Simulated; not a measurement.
# Zn8, PBE with spin-orbit coupling: a self-consistent calculation at fixed positions

Program: an electronic-structure code (development build), plane waves with its own PAW datasets. The cell is a known structure type with other elements put in, at an estimated volume, with no exact symmetry. It was generated, and needn't be a real material.

## Input

Lengths are in Å, energies in eV and positions fractional. Keys for the starting density, mixing and convergence are left out.

```yaml
crystal:
  lattice:
    - [5.33516948, 0.00151206, -0.01956867]
    - [-2.66627496, 4.67747008, 0.00906235]
    - [2.64942099, -1.802e-05, 4.93418897]
  atoms:
    - { symbol: Zn, position: [0.046416, 0.335886, 0.266309] }
    - { symbol: Zn, position: [0.03098, 0.831857, 0.219279] }
    - { symbol: Zn, position: [0.526803, 0.317417, 0.183183] }
    - { symbol: Zn, position: [0.572361, 0.827241, 0.223052] }
    - { symbol: Zn, position: [0.535414, 0.17478, 0.690721] }
    - { symbol: Zn, position: [0.436069, 0.650115, 0.787147] }
    - { symbol: Zn, position: [0.965264, 0.170097, 0.766232] }
    - { symbol: Zn, position: [0.94737, 0.657807, 0.710621] }
kpoints:
  mp_grid: { grid: [4, 4, 4], shift: [0.0, 0.5, 0.5] }
magnetization:
  noncollinear: true
  spin_orbit: true
scf:
  occupations: { method: fermi_dirac, width: 0.123 }
hamiltonian:
  pseudopotentials: { kind: paw_fr }
  xc: pbe
basis:
  ecutwfc: 420
```

## Result

- Free energy: -26552.2591 eV per cell, -3319.0324 eV per atom (its zero depends on the PAW datasets)
- Energy extrapolated to zero smearing: -26552.2158 eV per cell
- Valence electrons: 96
- k-points at the start of the run: 32
- Spin: spinor wavefunctions, with every site's spin moment under 0.01 μB

Electrons near each atom are the smooth valence density's integral over a sphere (radii in Å: Zn 1.40). The spheres may overlap, only waves up to 11 Å⁻¹ are summed, and the values aren't ionic charges.

| Atom | Electrons |
|---|---|
| Zn 1 | 11.39 |
| Zn 2 | 11.30 |
| Zn 3 | 11.30 |
| Zn 4 | 11.32 |
| Zn 5 | 11.35 |
| Zn 6 | 11.28 |
| Zn 7 | 11.28 |
| Zn 8 | 11.32 |

Long-wave Fourier components of the smooth valence density, as its integral over the cell times exp(-iG·r), in electrons:

| h k l | d, Å | Re | Im |
|---|---|---|---|
| 0 0 1 | 4.944 | 4.02 | -0.07 |
| 0 1 0 | 4.678 | -1.67 | -1.37 |
| 1 0 0 | 4.208 | 0.79 | 4.88 |
| 1 -1 0 | 4.206 | -0.87 | 2.46 |
| 1 0 1 | 4.187 | -6.85 | -1.38 |
| 1 -1 1 | 4.186 | 4.35 | -2.67 |
| 0 1 -1 | 3.399 | -1.83 | 4.56 |
| 0 1 1 | 3.397 | 0.76 | -0.06 |
| 1 0 -1 | 2.695 | -1.62 | -0.39 |
| 1 -1 -1 | 2.694 | 5.32 | 7.44 |
| 1 0 2 | 2.678 | 0.81 | 3.75 |
| 1 -1 2 | 2.678 | -20.0 | -3.15 |
| 2 -1 1 | 2.667 | 0.40 | 9.68 |
| 1 1 0 | 2.601 | 1.08 | 4.96 |

This state isn't known to be the ground state.
